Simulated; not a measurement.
# Cd2Yb4Se8, r2SCAN: a self-consistent calculation at fixed positions

Program: an electronic-structure code (development build), plane waves with its own PAW datasets. The cell is strained, with displaced atoms. It was generated, and needn't be a real material.

## Input

Lengths are in Å, energies in eV and positions fractional. Keys for the starting density, mixing and convergence are left out.

```yaml
crystal:
  lattice:
    - [0.019666, 5.784933, 5.743952]
    - [5.824241, -0.114607, 5.878224]
    - [5.674966, 5.76993, 0.034668]
  atoms:
    - { symbol: Cd, position: [0.973039, 0.021536, 0.973694] }
    - { symbol: Cd, position: [0.215615, 0.235118, 0.303074] }
    - { symbol: Yb, position: [0.596417, 0.620829, 0.633851] }
    - { symbol: Yb, position: [0.124799, 0.629404, 0.603368] }
    - { symbol: Yb, position: [0.600643, 0.585014, 0.181133] }
    - { symbol: Yb, position: [0.671812, 0.102341, 0.623586] }
    - { symbol: Se, position: [0.368073, 0.384921, 0.376787] }
    - { symbol: Se, position: [0.425371, 0.835443, 0.850347] }
    - { symbol: Se, position: [0.38101, 0.392947, 0.832496] }
    - { symbol: Se, position: [0.861606, 0.403114, 0.881294] }
    - { symbol: Se, position: [0.910335, 0.370384, 0.350236] }
    - { symbol: Se, position: [0.890657, 0.831741, 0.882855] }
    - { symbol: Se, position: [0.433196, 0.841149, 0.35703] }
    - { symbol: Se, position: [0.818034, 0.862047, 0.432101] }
kpoints:
  mp_grid: { grid: [3, 3, 3], shift: [0.0, 0.0, 0.0] }
magnetization:
  spin_polarized: false
scf:
  occupations: { method: cold, width: 0.0402 }
  lower_state_search: standard
hamiltonian:
  pseudopotentials: { kind: paw }
  xc: r2scan
basis:
  ecutwfc: 500
```

## Result

- Free energy: -115600.9560 eV per cell, -8257.2111 eV per atom (its zero depends on the PAW datasets)
- Energy extrapolated to zero smearing: -115600.9585 eV per cell
- Valence electrons: 264
- k-points at the start of the run: 14
- Spin: not polarised

Electrons near each atom are the smooth valence density's integral over a sphere (radii in Å: Cd 1.40, Yb 1.40, Se 1.40). The spheres may overlap, only waves up to 11 Å⁻¹ are summed, and the values aren't ionic charges.

| Atom | Electrons |
|---|---|
| Cd 1 | 18.64 |
| Cd 2 | 19.08 |
| Yb 3 | 22.24 |
| Yb 4 | 22.00 |
| Yb 5 | 22.15 |
| Yb 6 | 21.99 |
| Se 7 | 15.26 |
| Se 8 | 15.10 |
| Se 9 | 15.11 |
| Se 10 | 15.09 |
| Se 11 | 15.57 |
| Se 12 | 15.18 |
| Se 13 | 15.23 |
| Se 14 | 15.18 |

Long-wave Fourier components of the smooth valence density, as the integral over the cell of the density times exp(-iG·r), in electrons:

| h k l | d, Å | Re | Im |
|---|---|---|---|
| 0 1 0 | 6.838 | -25.0 | 19.4 |
| 1 1 1 | 6.661 | -16.0 | -8.49 |
| 1 0 0 | 6.630 | -16.4 | 22.6 |
| 0 0 1 | 6.606 | -30.1 | 15.4 |
| 1 0 1 | 5.833 | 1.75 | 8.17 |
| 1 1 0 | 5.791 | 3.82 | -4.09 |
| 0 1 1 | 5.737 | -9.44 | 4.48 |
| 0 1 -1 | 4.144 | 34.3 | -10.4 |
| 1 2 1 | 4.136 | 31.8 | 10.2 |
| 1 -1 0 | 4.136 | 35.8 | 30.5 |
| 2 1 1 | 4.076 | 27.5 | 2.82 |
| 1 1 2 | 4.046 | 30.2 | 7.65 |
| 1 0 -1 | 4.018 | 34.5 | 2.11 |
| 1 -1 1 | 3.558 | 25.6 | -45.5 |

This state isn't known to be the ground state.
